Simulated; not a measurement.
# Rb2Sb4S6, PBE: a self-consistent calculation at fixed positions

Program: an electronic-structure code (development build), plane waves with its own PAW datasets. The cell is a known structure type with other elements put in, then strained and with its atoms displaced. It was generated, and needn't be a real material.

## Input

Lengths are in Å, energies in eV and positions fractional. Keys for the starting density, mixing and convergence are left out.

```yaml
crystal:
  lattice:
    - [4.970439, 6.257669, -0.15896]
    - [4.858422, -6.165806, 0.057291]
    - [0.060041, 0.104732, -5.920596]
  atoms:
    - { symbol: Rb, position: [0.668978, 0.344498, 0.731259] }
    - { symbol: Rb, position: [0.332366, 0.678255, 0.26233] }
    - { symbol: Sb, position: [0.843948, 0.837872, 0.008061] }
    - { symbol: Sb, position: [0.131432, 0.137698, 0.491074] }
    - { symbol: Sb, position: [0.137873, 0.139457, 0.964286] }
    - { symbol: Sb, position: [0.844112, 0.860126, 0.503225] }
    - { symbol: S, position: [0.115367, 0.87333, 0.726713] }
    - { symbol: S, position: [0.888466, 0.118506, 0.237498] }
    - { symbol: S, position: [0.621569, 0.849829, 0.746336] }
    - { symbol: S, position: [0.368639, 0.165798, 0.252102] }
    - { symbol: S, position: [0.833258, 0.623681, 0.247133] }
    - { symbol: S, position: [0.168436, 0.38245, 0.737479] }
kpoints:
  mp_grid: { grid: [3, 3, 3], shift: [0.0, 0.5, 0.5] }
magnetization:
  spin_polarized: false
scf:
  occupations: { method: fermi_dirac, width: 0.1062 }
  lower_state_search: "off"
hamiltonian:
  pseudopotentials: { kind: paw }
  xc: pbe
basis:
  ecutwfc: 420
```

## Result

- Free energy: -37879.1932 eV per cell, -3156.5994 eV per atom (its zero depends on the PAW datasets)
- Energy extrapolated to zero smearing: -37879.1153 eV per cell
- Valence electrons: 114
- k-points at the start of the run: 14
- Spin: not polarised

Electrons near each atom are the smooth valence density's integral over a sphere (radii in Å: Rb 1.40, Sb 1.40, S 1.32). The spheres may overlap, only waves up to 11 Å⁻¹ are summed, and the values aren't ionic charges.

| Atom | Electrons |
|---|---|
| Rb 1 | 7.43 |
| Rb 2 | 7.43 |
| Sb 3 | 13.51 |
| Sb 4 | 13.54 |
| Sb 5 | 13.42 |
| Sb 6 | 13.55 |
| S 7 | 5.51 |
| S 8 | 5.55 |
| S 9 | 5.51 |
| S 10 | 5.42 |
| S 11 | 5.58 |
| S 12 | 5.49 |

Long-wave Fourier components of the smooth valence density, as its integral over the cell times exp(-iG·r), in electrons:

| h k l | d, Å | Re | Im |
|---|---|---|---|
| 1 0 0 | 7.773 | 31.4 | 1.88 |
| 0 1 0 | 7.639 | 31.3 | 1.86 |
| 1 -1 0 | 6.208 | 49.4 | 1.11 |
| 0 0 1 | 5.917 | -2.50 | 1.71 |
| 1 1 0 | 4.913 | -7.35 | -1.73 |
| 1 0 1 | 4.796 | -2.12 | 1.51 |
| 0 1 -1 | 4.691 | -6.19 | 0.41 |
| 0 1 1 | 4.665 | 4.03 | 1.21 |
| 1 0 -1 | 4.625 | 1.75 | -0.17 |
| 1 -1 1 | 4.360 | 2.34 | -0.01 |
| 1 -1 -1 | 4.211 | -1.80 | -2.30 |
| 2 0 0 | 3.886 | -18.9 | -1.22 |
| 2 -1 0 | 3.839 | 32.7 | 2.71 |
| 0 2 0 | 3.820 | -17.7 | 0.07 |

This state isn't known to be the ground state.
